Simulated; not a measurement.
# V2P2Na2O10, r2SCAN: a self-consistent calculation at fixed positions

Program: an electronic-structure code (development build), plane waves with its own PAW datasets. The cell is a slab in vacuum. It was generated, and needn't be a real material.

## Input

Lengths are in Å, energies in eV and positions fractional. Keys for the starting density, mixing and convergence are left out.

```yaml
crystal:
  lattice:
    - [8.310726, 0.0, 0.0]
    - [-4.7e-05, 7.195628, 0.0]
    - [0.0, 0.0, 21.51045398]
  atoms:
    - { symbol: V, position: [0.245723, 0.168208, 0.45572235] }
    - { symbol: V, position: [0.765362, 0.355982, 0.6048433] }
    - { symbol: P, position: [0.436331, 0.520737, 0.52695008] }
    - { symbol: P, position: [0.941224, 0.030765, 0.53078722] }
    - { symbol: Na, position: [0.414635, 0.772902, 0.40866197] }
    - { symbol: Na, position: [0.92366, 0.33442, 0.3951567] }
    - { symbol: O, position: [0.172878, 0.006957, 0.53080057] }
    - { symbol: O, position: [0.676121, 0.518055, 0.53334704] }
    - { symbol: O, position: [0.039306, 0.284568, 0.4605935] }
    - { symbol: O, position: [0.537541, 0.249805, 0.60470014] }
    - { symbol: O, position: [0.327632, 0.342825, 0.52460982] }
    - { symbol: O, position: [0.835669, 0.180269, 0.54426875] }
    - { symbol: O, position: [0.469883, 0.023703, 0.47535086] }
    - { symbol: O, position: [0.975974, 0.498832, 0.59181054] }
    - { symbol: O, position: [0.172976, 0.959938, 0.41253545] }
    - { symbol: O, position: [0.682782, 0.130251, 0.39731894] }
kpoints:
  mp_grid: { grid: [2, 3, 1], shift: [0.5, 0.0, 0.0] }
magnetization:
  spin_polarized: false
scf:
  occupations: { method: fermi_dirac, width: 0.0238 }
  lower_state_search: "off"
hamiltonian:
  pseudopotentials: { kind: paw }
  xc: r2scan
efield:
  axis: 3
  dipole_correction: true
basis:
  ecutwfc: 500
```

## Result

- Free energy: -15994.8538 eV per cell, -999.6784 eV per atom (its zero depends on the PAW datasets)
- Energy extrapolated to zero smearing: -15994.8519 eV per cell
- Valence electrons: 114
- k-points at the start of the run: 3
- Spin: not polarised

Electrons near each atom are the smooth valence density's integral over a sphere (radii in Å: V 1.40, P 1.39, Na 1.40, O 0.95). The spheres may overlap, only waves up to 11 Å⁻¹ are summed, and the values aren't ionic charges.

| Atom | Electrons |
|---|---|
| V 1 | 12.47 |
| V 2 | 12.11 |
| P 3 | 5.16 |
| P 4 | 6.05 |
| Na 5 | 8.18 |
| Na 6 | 8.92 |
| O 7 | 5.49 |
| O 8 | 5.46 |
| O 9 | 5.62 |
| O 10 | 5.37 |
| O 11 | 5.76 |
| O 12 | 5.99 |
| O 13 | 5.32 |
| O 14 | 5.35 |
| O 15 | 5.50 |
| O 16 | 5.24 |

Long-wave Fourier components of the smooth valence density, as its integral over the cell times exp(-iG·r), in electrons:

| h k l | d, Å | Re | Im |
|---|---|---|---|
| 0 0 1 | 21.511 | -101 | -1.29 |
| 0 0 2 | 10.755 | 68.5 | 2.38 |
| 1 0 0 | 8.311 | 2.45 | -0.90 |
| 1 0 1 | 7.752 | -14.0 | 3.31 |
| 1 0 -1 | 7.752 | 10.0 | 4.17 |
| 0 1 0 | 7.196 | 3.66 | -43.1 |
| 0 0 3 | 7.170 | -28.1 | -2.84 |
| 0 1 1 | 6.824 | 0.46 | 24.9 |
| 0 1 -1 | 6.824 | -9.72 | 51.2 |
| 1 0 2 | 6.576 | 21.2 | -10.4 |
| 1 0 -2 | 6.576 | -19.8 | -10.8 |
| 0 1 2 | 5.981 | -0.74 | -3.37 |
| 0 1 -2 | 5.981 | 14.6 | -46.8 |
| 1 -1 0 | 5.440 | -13.5 | -7.95 |

This state isn't known to be the ground state.
